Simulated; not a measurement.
# B2Cs, PBE: a self-consistent calculation at fixed positions

Program: an electronic-structure code (development build), plane waves with its own PAW datasets. The cell is a known structure type with other elements put in, at an estimated volume. It was generated, and needn't be a real material.

## Input

Lengths are in Å, energies in eV and positions fractional. Keys for the starting density, mixing and convergence are left out.

```yaml
crystal:
  lattice:
    - [0.0, 2.869507, 2.869507]
    - [2.869507, 0.0, 2.869507]
    - [2.869507, 2.869507, 0.0]
  atoms:
    - { symbol: B, position: [0.25, 0.25, 0.25] }
    - { symbol: B, position: [0.75, 0.75, 0.75] }
    - { symbol: Cs, position: [0.0, 0.0, 0.0] }
kpoints:
  mp_grid: { grid: [5, 5, 5], shift: [0.0, 0.0, 0.0] }
magnetization:
  spin_polarized: false
scf:
  occupations: { method: fermi_dirac }
  lower_state_search: "off"
hamiltonian:
  pseudopotentials: { kind: paw }
  xc: pbe
basis:
  ecutwfc: 420
```

## Result

- Free energy: -5971.3922 eV per cell, -1990.4641 eV per atom (its zero depends on the PAW datasets)
- Energy extrapolated to zero smearing: -5971.3796 eV per cell
- Valence electrons: 15
- k-points at the start of the run: 10
- Spin: not polarised

Electrons near each atom are the smooth valence density's integral over a sphere (radii in Å: B 1.15, Cs 1.40). The spheres may overlap, only waves up to 11 Å⁻¹ are summed, and the values aren't ionic charges.

| Atom | Electrons |
|---|---|
| B 1 | 2.45 |
| B 2 | 2.45 |
| Cs 3 | 7.04 |

Long-wave Fourier components of the smooth valence density, as its integral over the cell times exp(-iG·r), in electrons:

| h k l | d, Å | Re | Im |
|---|---|---|---|
| 0 0 1 | 3.313 | 3.49 | 0.00 |
| 0 1 0 | 3.313 | 3.49 | 0.00 |
| 1 0 0 | 3.313 | 3.49 | 0.00 |
| 1 1 1 | 3.313 | 3.49 | 0.00 |
| 0 1 1 | 2.869 | 0.17 | 0.00 |
| 1 0 1 | 2.869 | 0.17 | 0.00 |
| 1 1 0 | 2.869 | 0.17 | 0.00 |
| 0 1 -1 | 2.029 | 1.52 | 0.00 |
| 1 0 -1 | 2.029 | 1.52 | 0.00 |
| 1 1 2 | 2.029 | 1.52 | 0.00 |
| 1 2 1 | 2.029 | 1.52 | 0.00 |
| 1 -1 0 | 2.029 | 1.52 | 0.00 |
| 2 1 1 | 2.029 | 1.52 | 0.00 |
| 0 1 2 | 1.730 | -0.04 | 0.00 |

This state isn't known to be the ground state.
